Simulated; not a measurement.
# I2AlB2O4YClBi2, a composed functional: a self-consistent calculation at fixed positions

Program: an electronic-structure code (development build), plane waves with its own PAW datasets. The cell is a stack of two films. It was generated, and needn't be a real material.

## Input

Lengths are in Å, energies in eV and positions fractional. Keys for the starting density, mixing and convergence are left out.

```yaml
crystal:
  lattice:
    - [3.842044, -0.02724, -0.033265]
    - [0.064572, -9.105689, 0.063831]
    - [-0.066447, -0.053788, 7.76121]
  atoms:
    - { symbol: I, position: [0.017312, 0.421198, 0.269613] }
    - { symbol: I, position: [0.020035, 0.044883, 0.341821] }
    - { symbol: Al, position: [0.573309, 0.748402, 0.289751] }
    - { symbol: B, position: [0.568086, 0.9934, 0.043576] }
    - { symbol: B, position: [0.593787, 0.236543, 0.158582] }
    - { symbol: O, position: [0.471687, 0.698495, 0.589431] }
    - { symbol: O, position: [0.968783, 0.718407, 0.836349] }
    - { symbol: O, position: [0.4882, 0.011974, 0.604116] }
    - { symbol: O, position: [0.955249, 0.02161, 0.863282] }
    - { symbol: "Y", position: [0.962275, 0.850782, 0.600281] }
    - { symbol: Cl, position: [0.956938, 0.369981, 0.595635] }
    - { symbol: Bi, position: [0.476233, 0.57951, 0.835875] }
    - { symbol: Bi, position: [0.499741, 0.144786, 0.818077] }
kpoints:
  mp_grid: { grid: [5, 2, 3], shift: [0.5, 0.5, 0.0] }
magnetization:
  spin_polarized: false
scf:
  occupations: { method: fermi_dirac }
  lower_state_search: "off"
hamiltonian:
  pseudopotentials: { kind: paw }
  xc: { exchange: { pbe: 0.68, b88: 0.32 }, correlation: pbesol }
basis:
  ecutwfc: 420
```

## Result

- Free energy: -47982.1360 eV per cell, -3690.9335 eV per atom (its zero depends on the PAW datasets)
- Energy extrapolated to zero smearing: -47982.0667 eV per cell
- Valence electrons: 115
- k-points at the start of the run: 15
- Spin: not polarised

Electrons near each atom are the smooth valence density's integral over a sphere (radii in Å: I 1.40, Al 1.40, B 1.15, O 0.95, Y 1.40, Cl 1.28, Bi 1.40). The spheres may overlap, only waves up to 11 Å⁻¹ are summed, and the values aren't ionic charges.

| Atom | Electrons |
|---|---|
| I 1 | 15.05 |
| I 2 | 15.13 |
| Al 3 | 1.65 |
| B 4 | 2.26 |
| B 5 | 2.14 |
| O 6 | 5.64 |
| O 7 | 5.61 |
| O 8 | 5.68 |
| O 9 | 5.61 |
| Y 10 | 9.05 |
| Cl 11 | 6.22 |
| Bi 12 | 12.62 |
| Bi 13 | 13.02 |

Long-wave Fourier components of the smooth valence density, as its integral over the cell times exp(-iG·r), in electrons:

| h k l | d, Å | Re | Im |
|---|---|---|---|
| 0 1 0 | 9.104 | 10.7 | -3.09 |
| 0 0 1 | 7.760 | -10.3 | 15.2 |
| 0 1 1 | 5.947 | -21.7 | 0.78 |
| 0 1 -1 | 5.865 | 8.31 | -7.77 |
| 0 2 0 | 4.552 | 18.9 | -10.9 |
| 0 2 1 | 3.951 | 17.0 | -25.7 |
| 0 2 -1 | 3.902 | -20.3 | -1.72 |
| 0 0 2 | 3.880 | -23.5 | 17.0 |
| 1 0 0 | 3.841 | 11.4 | 1.72 |
| 0 1 2 | 3.588 | 13.5 | 13.2 |
| 1 1 0 | 3.558 | 2.48 | -0.48 |
| 0 1 -2 | 3.551 | 0.95 | 5.71 |
| 1 -1 0 | 3.521 | 3.01 | 5.87 |
| 1 0 -1 | 3.467 | -9.63 | 27.7 |

This state isn't known to be the ground state.
